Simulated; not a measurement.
# CoCeSi3, PBE: a self-consistent calculation at fixed positions

Program: an electronic-structure code (development build), plane waves with its own PAW datasets. The cell is a known structure type with other elements put in, then strained and with its atoms displaced. It was generated, and needn't be a real material.

## Input

Lengths are in Å, energies in eV and positions fractional. Keys for the starting density, mixing and convergence are left out.

```yaml
crystal:
  lattice:
    - [-0.026792, 4.276264, 0.008449]
    - [4.310171, -0.026792, -0.047212]
    - [2.195413, 2.115122, -4.856637]
  atoms:
    - { symbol: Co, position: [0.006908, 0.995311, 0.997171] }
    - { symbol: Ce, position: [0.338143, 0.331476, 0.330238] }
    - { symbol: Si, position: [0.770441, 0.779528, 0.466702] }
    - { symbol: Si, position: [0.60343, 0.097429, 0.807181] }
    - { symbol: Si, position: [0.099824, 0.605317, 0.794395] }
kpoints:
  mp_grid: { grid: [5, 5, 4], shift: [0.5, 0.5, 0.0] }
magnetization:
  spin_polarized: false
scf:
  occupations: { method: fermi_dirac }
  lower_state_search: "off"
hamiltonian:
  pseudopotentials: { kind: paw }
  xc: pbe
basis:
  ecutwfc: 420
```

## Result

- Free energy: -13612.4594 eV per cell, -2722.4919 eV per atom (its zero depends on the PAW datasets)
- Energy extrapolated to zero smearing: -13612.3702 eV per cell
- Valence electrons: 41
- k-points at the start of the run: 51
- Spin: not polarised

Electrons near each atom are the smooth valence density's integral over a sphere (radii in Å: Co 1.39, Ce 1.40, Si 1.40). The spheres may overlap, only waves up to 11 Å⁻¹ are summed, and the values aren't ionic charges.

| Atom | Electrons |
|---|---|
| Co 1 | 17.09 |
| Ce 2 | 9.32 |
| Si 3 | 3.42 |
| Si 4 | 3.37 |
| Si 5 | 3.36 |

Long-wave Fourier components of the smooth valence density, as its integral over the cell times exp(-iG·r), in electrons:

| h k l | d, Å | Re | Im |
|---|---|---|---|
| 0 0 1 | 4.836 | 10.3 | -2.62 |
| 0 1 1 | 3.969 | 10.8 | 4.38 |
| 1 0 0 | 3.916 | 11.0 | -4.31 |
| 1 0 1 | 3.905 | 11.0 | 3.64 |
| 0 1 0 | 3.904 | 11.4 | -3.38 |
| 1 -1 0 | 3.054 | 16.3 | -1.07 |
| 1 1 1 | 3.017 | 16.1 | 0.00 |
| 0 1 2 | 2.609 | 15.0 | 1.59 |
| 1 -1 -1 | 2.604 | 9.02 | 3.29 |
| 1 0 -1 | 2.579 | 14.6 | -1.45 |
| 1 1 2 | 2.574 | 8.92 | -3.83 |
| 1 0 2 | 2.570 | 14.6 | 0.50 |
| 1 -1 1 | 2.561 | 8.84 | -4.66 |
| 0 1 -1 | 2.555 | 14.6 | -0.46 |

This state isn't known to be the ground state.
